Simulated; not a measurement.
# Ge2Te2Zr2, PBE: a self-consistent calculation at fixed positions

Program: an electronic-structure code (development build), plane waves with its own PAW datasets. The cell is strained, with displaced atoms. It was generated, and needn't be a real material.

## Input

Lengths are in Å, energies in eV and positions fractional. Keys for the starting density, mixing and convergence are left out.

```yaml
crystal:
  lattice:
    - [3.933247, -0.058015, -0.016832]
    - [-0.058015, 3.933767, 0.037292]
    - [-0.037438, 0.082948, 8.921349]
  atoms:
    - { symbol: Ge, position: [0.021861, 0.97774, 0.998034] }
    - { symbol: Ge, position: [0.370609, 0.550458, 0.963266] }
    - { symbol: Te, position: [0.012224, 0.478797, 0.660101] }
    - { symbol: Te, position: [0.483619, 0.934823, 0.383393] }
    - { symbol: Zr, position: [0.065747, 0.40106, 0.271824] }
    - { symbol: Zr, position: [0.450931, 0.065719, 0.751154] }
kpoints:
  mp_grid: { grid: [5, 5, 2], shift: [0.0, 0.0, 0.5] }
magnetization:
  spin_polarized: false
scf:
  occupations: { method: fermi_dirac }
  lower_state_search: "off"
hamiltonian:
  pseudopotentials: { kind: paw }
  xc: pbe
basis:
  ecutwfc: 420
```

## Result

- Free energy: -30919.2992 eV per cell, -5153.2165 eV per atom (its zero depends on the PAW datasets)
- Energy extrapolated to zero smearing: -30919.2645 eV per cell
- Valence electrons: 84
- k-points at the start of the run: 25
- Spin: not polarised

Electrons near each atom are the smooth valence density's integral over a sphere (radii in Å: Ge 1.40, Te 1.40, Zr 1.40). The spheres may overlap, only waves up to 11 Å⁻¹ are summed, and the values aren't ionic charges.

| Atom | Electrons |
|---|---|
| Ge 1 | 13.10 |
| Ge 2 | 13.17 |
| Te 3 | 14.38 |
| Te 4 | 14.27 |
| Zr 5 | 9.96 |
| Zr 6 | 10.24 |

Long-wave Fourier components of the smooth valence density, as its integral over the cell times exp(-iG·r), in electrons:

| h k l | d, Å | Re | Im |
|---|---|---|---|
| 0 0 1 | 8.920 | 5.83 | 5.93 |
| 0 0 2 | 4.460 | 1.56 | 8.92 |
| 0 1 0 | 3.932 | 0.47 | 0.40 |
| 1 0 0 | 3.932 | 2.98 | -17.1 |
| 0 1 1 | 3.623 | 2.06 | -2.90 |
| 1 0 -1 | 3.609 | 3.59 | -8.90 |
| 1 0 1 | 3.587 | 5.75 | -5.67 |
| 0 1 -1 | 3.574 | -2.20 | 8.49 |
| 0 1 2 | 2.977 | 0.13 | 22.6 |
| 0 0 3 | 2.973 | 33.8 | -0.43 |
| 1 0 -2 | 2.961 | -5.00 | 15.8 |
| 1 0 2 | 2.938 | 3.26 | -22.1 |
| 0 1 -2 | 2.923 | 10.5 | -1.27 |
| 1 -1 0 | 2.822 | -11.0 | 11.5 |

This state isn't known to be the ground state.
